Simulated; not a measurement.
# F6KCs2Mo, PBE +U: a self-consistent calculation at fixed positions

Program: an electronic-structure code (development build), plane waves with its own PAW datasets. The cell is a known structure type with other elements put in, at an estimated volume. It was generated, and needn't be a real material.

## Input

Lengths are in Å, energies in eV and positions fractional. Keys for the starting density, mixing and convergence are left out.

```yaml
crystal:
  lattice:
    - [0.0, 4.822122, 4.822122]
    - [4.822122, 0.0, 4.822122]
    - [4.822122, 4.822122, 0.0]
  atoms:
    - { symbol: F, position: [0.773, 0.227, 0.227] }
    - { symbol: F, position: [0.227, 0.773, 0.227] }
    - { symbol: F, position: [0.227, 0.773, 0.773] }
    - { symbol: F, position: [0.773, 0.227, 0.773] }
    - { symbol: F, position: [0.227, 0.227, 0.773] }
    - { symbol: F, position: [0.773, 0.773, 0.227] }
    - { symbol: K, position: [0.5, 0.5, 0.5] }
    - { symbol: Cs, position: [0.25, 0.25, 0.25] }
    - { symbol: Cs, position: [0.75, 0.75, 0.75] }
    - { symbol: Mo, position: [0.0, 0.0, 0.0] }
kpoints:
  mp_grid: { grid: [3, 3, 3], shift: [0.0, 0.0, 0.0] }
magnetization:
  spin_polarized: false
scf:
  occupations: { method: fermi_dirac }
  lower_state_search: "off"
hamiltonian:
  pseudopotentials: { kind: paw }
  xc: pbe
  hubbard:
    projectors: all-electron-ortho-atomic
    sites: [{ species: Mo, l: d, u_eff: 1.14 }]
basis:
  ecutwfc: 420
```

## Result

- Free energy: -22692.3147 eV per cell, -2269.2315 eV per atom (its zero depends on the PAW datasets)
- Energy extrapolated to zero smearing: -22692.1079 eV per cell
- Valence electrons: 83
- k-points at the start of the run: 4
- Spin: not polarised

Electrons near each atom are the smooth valence density's integral over a sphere (radii in Å: F 0.96, K 1.40, Cs 1.40, Mo 1.40). The spheres may overlap, only waves up to 11 Å⁻¹ are summed, and the values aren't ionic charges.

| Atom | Electrons |
|---|---|
| F 1 | 6.66 |
| F 2 | 6.66 |
| F 3 | 6.66 |
| F 4 | 6.66 |
| F 5 | 6.66 |
| F 6 | 6.66 |
| K 7 | 7.86 |
| Cs 8 | 6.68 |
| Cs 9 | 6.68 |
| Mo 10 | 12.23 |

Eigenvalues of the Hubbard occupation matrices (for one spin):

- Mo 10 4d: 0.22 0.22 0.57 0.57 0.57

Long-wave Fourier components of the smooth valence density, as its integral over the cell times exp(-iG·r), in electrons:

| h k l | d, Å | Re | Im |
|---|---|---|---|
| 0 0 1 | 5.568 | 9.74 | 0.00 |
| 0 1 0 | 5.568 | 9.74 | 0.00 |
| 1 0 0 | 5.568 | 9.74 | 0.00 |
| 1 1 1 | 5.568 | 9.74 | 0.00 |
| 0 1 1 | 4.822 | 19.8 | 0.00 |
| 1 0 1 | 4.822 | 19.8 | 0.00 |
| 1 1 0 | 4.822 | 19.8 | 0.00 |
| 0 1 -1 | 3.410 | 10.9 | 0.00 |
| 1 0 -1 | 3.410 | 10.9 | 0.00 |
| 1 1 2 | 3.410 | 10.9 | 0.00 |
| 1 2 1 | 3.410 | 10.9 | 0.00 |
| 1 -1 0 | 3.410 | 10.9 | 0.00 |
| 2 1 1 | 3.410 | 10.9 | 0.00 |
| 0 1 2 | 2.908 | 0.99 | 0.00 |

This state isn't known to be the ground state.
